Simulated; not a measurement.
# In2Lu2Re2, PBE +U with spin-orbit coupling: a self-consistent calculation at fixed positions

Program: an electronic-structure code (development build), plane waves with its own PAW datasets. The cell is a known structure type with other elements put in, then strained and with its atoms displaced. It was generated, and needn't be a real material.

## Input

Lengths are in Å, energies in eV and positions fractional. Keys for the starting density, mixing and convergence are left out.

```yaml
crystal:
  lattice:
    - [4.586141, 0.037402, -0.006062]
    - [-2.26068, 3.817299, -0.018669]
    - [-0.009852, -0.040721, 7.22919]
  atoms:
    - { symbol: In, position: [0.336719, 0.665532, 0.288793] }
    - { symbol: In, position: [0.678486, 0.322946, 0.780912] }
    - { symbol: Lu, position: [0.014776, 0.014478, 0.999753] }
    - { symbol: Lu, position: [0.992032, 0.970772, 0.485064] }
    - { symbol: Re, position: [0.324107, 0.655472, 0.699294] }
    - { symbol: Re, position: [0.663136, 0.342532, 0.204083] }
kpoints:
  mp_grid: { grid: [5, 5, 3], shift: [0.0, 0.5, 0.5] }
magnetization:
  noncollinear: true
  spin_orbit: true
scf:
  occupations: { method: gaussian, width: 0.047 }
hamiltonian:
  pseudopotentials: { kind: paw_fr }
  xc: pbe
  hubbard:
    projectors: all-electron-ortho-atomic
    sites: [{ species: Re, l: d, u: 2.99, j: 0.42 }]
basis:
  ecutwfc: 420
```

## Result

- Free energy: -62480.4373 eV per cell, -10413.4062 eV per atom (its zero depends on the PAW datasets)
- Energy extrapolated to zero smearing: -62480.4349 eV per cell
- Valence electrons: 106
- k-points at the start of the run: 38
- Spin: spinor wavefunctions, with every site's spin moment under 0.01 μB

Electrons near each atom are the smooth valence density's integral over a sphere (radii in Å: In 1.40, Lu 1.40, Re 1.40). The spheres may overlap, only waves up to 11 Å⁻¹ are summed, and the values aren't ionic charges.

| Atom | Electrons |
|---|---|
| In 1 | 11.86 |
| In 2 | 11.82 |
| Lu 3 | 22.93 |
| Lu 4 | 22.95 |
| Re 5 | 13.63 |
| Re 6 | 13.65 |

Eigenvalues of the Hubbard occupation matrices (spin and orbital together):

- Re 5 5d: 0.38 0.38 0.50 0.50 0.59 0.59 0.82 0.82 0.84 0.84
- Re 6 5d: 0.37 0.37 0.53 0.53 0.59 0.59 0.81 0.81 0.83 0.83

Long-wave Fourier components of the smooth valence density, as its integral over the cell times exp(-iG·r), in electrons:

| h k l | d, Å | Re | Im |
|---|---|---|---|
| 0 0 1 | 7.229 | -0.85 | -2.13 |
| 1 0 0 | 3.965 | 20.3 | -0.83 |
| 1 -1 0 | 3.908 | 19.4 | -2.15 |
| 0 1 0 | 3.835 | 18.4 | 1.41 |
| 0 0 2 | 3.614 | 5.50 | -0.32 |
| 1 0 -1 | 3.488 | -1.09 | 5.99 |
| 1 0 1 | 3.465 | 1.65 | 5.22 |
| 1 -1 1 | 3.443 | -1.95 | -9.13 |
| 1 -1 -1 | 3.432 | 2.98 | -2.26 |
| 0 1 -1 | 3.404 | 0.90 | -11.7 |
| 0 1 1 | 3.372 | 0.69 | -14.0 |
| 1 0 -2 | 2.682 | 43.4 | -5.49 |
| 1 0 2 | 2.660 | 42.6 | 3.01 |
| 1 -1 2 | 2.658 | 43.2 | 1.68 |

A later search on this cell and these settings reached a lower state, so the state above isn't the ground state.
